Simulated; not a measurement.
# AuTiS2, r2SCAN0: a self-consistent calculation at fixed positions

Program: an electronic-structure code (development build), plane waves with its own PAW datasets. The cell is a known structure type with other elements put in, at an estimated volume. It was generated, and needn't be a real material.

## Input

Lengths are in Å, energies in eV and positions fractional. Keys for the starting density, mixing and convergence are left out.

```yaml
crystal:
  lattice:
    - [3.45309, 0.0, 0.0]
    - [-1.726545, 2.990465, 0.0]
    - [0.0, 0.0, 6.748325]
  atoms:
    - { symbol: Au, position: [0.3333, 0.6667, 0.545] }
    - { symbol: Ti, position: [0.0, 0.0, 0.0], spin: 1.0 }
    - { symbol: S, position: [0.3333, 0.6667, 0.186] }
    - { symbol: S, position: [0.6667, 0.3333, 0.814] }
kpoints:
  mp_grid: { grid: [6, 6, 3], shift: [0, 0, 0] }
magnetization:
  spin_polarized: true
scf:
  occupations: { method: fermi_dirac }
hamiltonian:
  pseudopotentials: { kind: paw }
  xc: r2scan0
basis:
  ecutwfc: 500
```

## Result

- Free energy: -17477.9096 eV per cell, -4369.4774 eV per atom (its zero depends on the PAW datasets)
- Energy extrapolated to zero smearing: -17477.9096 eV per cell
- Valence electrons: 43
- k-points at the start of the run: 34
- Spin: collinear
- Total spin moment of the cell: about 1.0 μB

Electrons near each atom are the smooth valence density's integral over a sphere (radii in Å: Au 1.40, Ti 1.40, S 1.32). The spheres may overlap, only waves up to 11 Å⁻¹ are summed, and the values aren't ionic charges. The spin moments are the program's own, from other spheres that don't overlap.

| Atom | Electrons | Spin moment, μB |
|---|---|---|
| Au 1 | 17.77 | 0.02 |
| Ti 2 | 11.36 | 0.73 |
| S 3 | 5.65 | -0.02 |
| S 4 | 5.69 | 0.01 |

Long-wave Fourier components of the smooth valence density, as its integral over the cell times exp(-iG·r), in electrons:

| h k l | d, Å | Re | Im |
|---|---|---|---|
| 0 0 1 | 6.748 | -1.85 | 4.72 |
| 0 0 2 | 3.374 | 14.4 | -6.90 |
| 0 1 0 | 2.990 | -1.20 | 10.1 |
| 1 0 0 | 2.990 | -1.20 | -10.1 |
| 1 -1 0 | 2.990 | -1.21 | 10.1 |
| 0 1 1 | 2.734 | 11.9 | -10.5 |
| 0 1 -1 | 2.734 | 10.1 | -7.47 |
| 1 0 1 | 2.734 | 10.1 | 7.47 |
| 1 0 -1 | 2.734 | 11.9 | 10.5 |
| 1 -1 1 | 2.734 | 12.0 | -10.5 |
| 1 -1 -1 | 2.734 | 10.1 | -7.46 |
| 0 0 3 | 2.249 | -2.87 | 6.41 |
| 0 1 2 | 2.238 | 8.39 | 8.53 |
| 0 1 -2 | 2.238 | -2.93 | 3.96 |

This state isn't known to be the ground state. A hybrid can settle in a wrong state on a partly filled d or f shell, so these values are doubtful.
